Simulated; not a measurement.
# O2AuCs2, r2SCAN: a self-consistent calculation at fixed positions

Program: an electronic-structure code (development build), plane waves with its own PAW datasets. The cell is a known structure type with other elements put in, at an estimated volume. It was generated, and needn't be a real material.

## Input

Lengths are in Å, energies in eV and positions fractional. Keys for the starting density, mixing and convergence are left out.

```yaml
crystal:
  lattice:
    - [0.0, 4.237386, 0.0]
    - [4.237386, 0.0, 0.0]
    - [2.118693, 2.118693, -7.06718]
  atoms:
    - { symbol: O, position: [0.136, 0.136, 0.728] }
    - { symbol: O, position: [0.864, 0.864, 0.272] }
    - { symbol: Au, position: [0.0, 0.0, 0.0] }
    - { symbol: Cs, position: [0.343, 0.343, 0.314] }
    - { symbol: Cs, position: [0.657, 0.657, 0.686] }
kpoints:
  mp_grid: { grid: [5, 5, 3], shift: [0.0, 0.0, 0.0] }
magnetization:
  spin_polarized: false
scf:
  occupations: { method: fermi_dirac }
  lower_state_search: "off"
hamiltonian:
  pseudopotentials: { kind: paw }
  xc: r2scan
basis:
  ecutwfc: 500
```

## Result

- Free energy: -25672.3672 eV per cell, -5134.4734 eV per atom (its zero depends on the PAW datasets)
- Energy extrapolated to zero smearing: -25672.2821 eV per cell
- Valence electrons: 49
- k-points at the start of the run: 24
- Spin: not polarised

Electrons near each atom are the smooth valence density's integral over a sphere (radii in Å: O 0.95, Au 1.40, Cs 1.40). The spheres may overlap, only waves up to 11 Å⁻¹ are summed, and the values aren't ionic charges.

| Atom | Electrons |
|---|---|
| O 1 | 5.60 |
| O 2 | 5.60 |
| Au 3 | 18.17 |
| Cs 4 | 6.71 |
| Cs 5 | 6.71 |

Long-wave Fourier components of the smooth valence density, as its integral over the cell times exp(-iG·r), in electrons:

| h k l | d, Å | Re | Im |
|---|---|---|---|
| 0 0 1 | 7.067 | 10.0 | 0.00 |
| 0 1 0 | 4.059 | 16.0 | 0.00 |
| 0 1 1 | 4.059 | 16.0 | 0.00 |
| 1 0 0 | 4.059 | 16.0 | 0.00 |
| 1 0 1 | 4.059 | 16.0 | 0.00 |
| 0 0 2 | 3.534 | -1.86 | 0.00 |
| 0 1 2 | 3.151 | 10.8 | 0.00 |
| 0 1 -1 | 3.151 | 10.8 | 0.00 |
| 1 0 2 | 3.151 | 10.8 | 0.00 |
| 1 0 -1 | 3.151 | 10.8 | 0.00 |
| 1 1 1 | 2.996 | 26.5 | 0.00 |
| 1 -1 0 | 2.996 | 26.5 | 0.00 |
| 1 1 0 | 2.759 | 7.55 | 0.00 |
| 1 1 2 | 2.759 | 7.55 | 0.00 |

This state isn't known to be the ground state.
